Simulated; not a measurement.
# YbLu3N, PBE: a self-consistent calculation at fixed positions

Program: an electronic-structure code (development build), plane waves with its own PAW datasets. The cell is disordered. It was generated, and needn't be a real material.

## Input

Lengths are in Å, energies in eV and positions fractional. Keys for the starting density, mixing and convergence are left out.

```yaml
crystal:
  lattice:
    - [5.016195, -0.265054, 0.147076]
    - [1.100112, 4.124977, 0.313661]
    - [0.055741, 0.785458, 5.061435]
  atoms:
    - { symbol: Yb, position: [0.518511, 0.927661, 0.787674] }
    - { symbol: Lu, position: [0.085126, 0.830271, 0.449653] }
    - { symbol: Lu, position: [0.125951, 0.417341, 0.014796] }
    - { symbol: Lu, position: [0.649568, 0.480823, 0.373907] }
    - { symbol: "N", position: [0.595553, 0.363455, 0.957782] }
kpoints:
  mp_grid: { grid: [4, 5, 4], shift: [0.5, 0.5, 0.0] }
magnetization:
  spin_polarized: false
scf:
  occupations: { method: fermi_dirac }
  lower_state_search: "off"
hamiltonian:
  pseudopotentials: { kind: paw }
  xc: pbe
basis:
  ecutwfc: 420
```

## Result

- Free energy: -58375.0922 eV per cell, -11675.0184 eV per atom (its zero depends on the PAW datasets)
- Energy extrapolated to zero smearing: -58375.0065 eV per cell
- Valence electrons: 104
- k-points at the start of the run: 40
- Spin: not polarised

Electrons near each atom are the smooth valence density's integral over a sphere (radii in Å: Yb 1.40, Lu 1.40, N 1.02). The spheres may overlap, only waves up to 11 Å⁻¹ are summed, and the values aren't ionic charges.

| Atom | Electrons |
|---|---|
| Yb 1 | 22.34 |
| Lu 2 | 23.15 |
| Lu 3 | 23.08 |
| Lu 4 | 23.15 |
| N 5 | 4.75 |

Long-wave Fourier components of the smooth valence density, as its integral over the cell times exp(-iG·r), in electrons:

| h k l | d, Å | Re | Im |
|---|---|---|---|
| 0 0 1 | 4.993 | -4.98 | -2.83 |
| 1 0 0 | 4.915 | -3.16 | -3.97 |
| 0 1 0 | 4.083 | -13.0 | 10.4 |
| 0 1 1 | 3.572 | -14.7 | 2.77 |
| 1 0 -1 | 3.530 | -5.68 | 4.31 |
| 1 1 0 | 3.517 | -2.34 | -4.10 |
| 1 0 1 | 3.476 | 2.25 | -28.5 |
| 1 1 1 | 3.155 | -40.9 | -21.4 |
| 0 1 -1 | 2.865 | -5.34 | -45.5 |
| 1 -1 0 | 2.864 | -9.73 | -9.75 |
| 1 -1 -1 | 2.682 | 8.91 | 56.6 |
| 1 1 -1 | 2.659 | -35.5 | 28.0 |
| 0 0 2 | 2.496 | 16.6 | 29.6 |
| 2 0 0 | 2.458 | 17.5 | -48.4 |

This state isn't known to be the ground state.
